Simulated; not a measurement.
# Cl10Pa2, a composed functional: a self-consistent calculation at fixed positions

Program: an electronic-structure code (development build), plane waves with its own PAW datasets. The cell matches entry 2310374 of the Crystallography Open Database, at 0.986 times its volume per atom.

## Input

Lengths are in Å, energies in eV and positions fractional. Keys for the starting density, mixing and convergence are left out.

```yaml
crystal:
  lattice:
    - [3.966379, 5.648482, 0.0]
    - [3.966379, -5.648482, 0.0]
    - [2.209676, 0.0, -8.022178]
  atoms:
    - { symbol: Cl, position: [0.2885, 0.7115, 0.75] }
    - { symbol: Cl, position: [0.7115, 0.2885, 0.25] }
    - { symbol: Cl, position: [0.3818, 0.2544, 0.6635] }
    - { symbol: Cl, position: [0.7456, 0.6182, 0.8365] }
    - { symbol: Cl, position: [0.6182, 0.7456, 0.3365] }
    - { symbol: Cl, position: [0.2544, 0.3818, 0.1635] }
    - { symbol: Cl, position: [0.1234, 0.8654, 0.4376] }
    - { symbol: Cl, position: [0.1346, 0.8766, 0.0624] }
    - { symbol: Cl, position: [0.8766, 0.1346, 0.5624] }
    - { symbol: Cl, position: [0.8654, 0.1234, 0.9376] }
    - { symbol: Pa, position: [0.0717, 0.9283, 0.75] }
    - { symbol: Pa, position: [0.9283, 0.0717, 0.25] }
kpoints:
  mp_grid: { grid: [3, 3, 3], shift: [0.5, 0.5, 0.5] }
magnetization:
  spin_polarized: false
scf:
  occupations: { method: cold, width: 0.224 }
  lower_state_search: "off"
hamiltonian:
  pseudopotentials: { kind: paw }
  xc: { exchange: slater, correlation: none }
basis:
  ecutwfc: 420
```

## Result

- Free energy: -36130.1940 eV per cell, -3010.8495 eV per atom (its zero depends on the PAW datasets)
- Energy extrapolated to zero smearing: -36130.1940 eV per cell
- Valence electrons: 96
- k-points at the start of the run: 10
- Spin: not polarised

Electrons near each atom are the smooth valence density's integral over a sphere (radii in Å: Cl 1.28, Pa 1.40). The spheres may overlap, only waves up to 11 Å⁻¹ are summed, and the values aren't ionic charges.

| Atom | Electrons |
|---|---|
| Cl 1 | 6.19 |
| Cl 2 | 6.19 |
| Cl 3 | 6.18 |
| Cl 4 | 6.18 |
| Cl 5 | 6.18 |
| Cl 6 | 6.18 |
| Cl 7 | 6.19 |
| Cl 8 | 6.19 |
| Cl 9 | 6.19 |
| Cl 10 | 6.19 |
| Pa 11 | 9.80 |
| Pa 12 | 9.80 |

Long-wave Fourier components of the smooth valence density, as its integral over the cell times exp(-iG·r), in electrons:

| h k l | d, Å | Re | Im |
|---|---|---|---|
| 0 1 0 | 6.333 | 22.1 | 0.00 |
| 1 0 0 | 6.333 | 22.1 | 0.00 |
| 1 -1 0 | 5.649 | 16.0 | 0.00 |
| 0 1 1 | 5.606 | -13.3 | 0.00 |
| 1 0 1 | 5.606 | 13.3 | 0.00 |
| 1 -1 1 | 4.619 | 12.5 | 0.00 |
| 1 -1 -1 | 4.619 | -12.5 | 0.00 |
| 0 1 -1 | 4.512 | 5.04 | 0.00 |
| 1 0 -1 | 4.512 | -5.04 | 0.00 |
| 0 0 2 | 4.011 | -18.7 | 0.00 |
| 1 1 0 | 3.824 | 28.0 | 0.00 |
| 0 1 2 | 3.786 | -11.2 | 0.00 |
| 1 0 2 | 3.786 | -11.2 | 0.00 |
| 1 -2 0 | 3.378 | -6.73 | 0.00 |

This state isn't known to be the ground state.
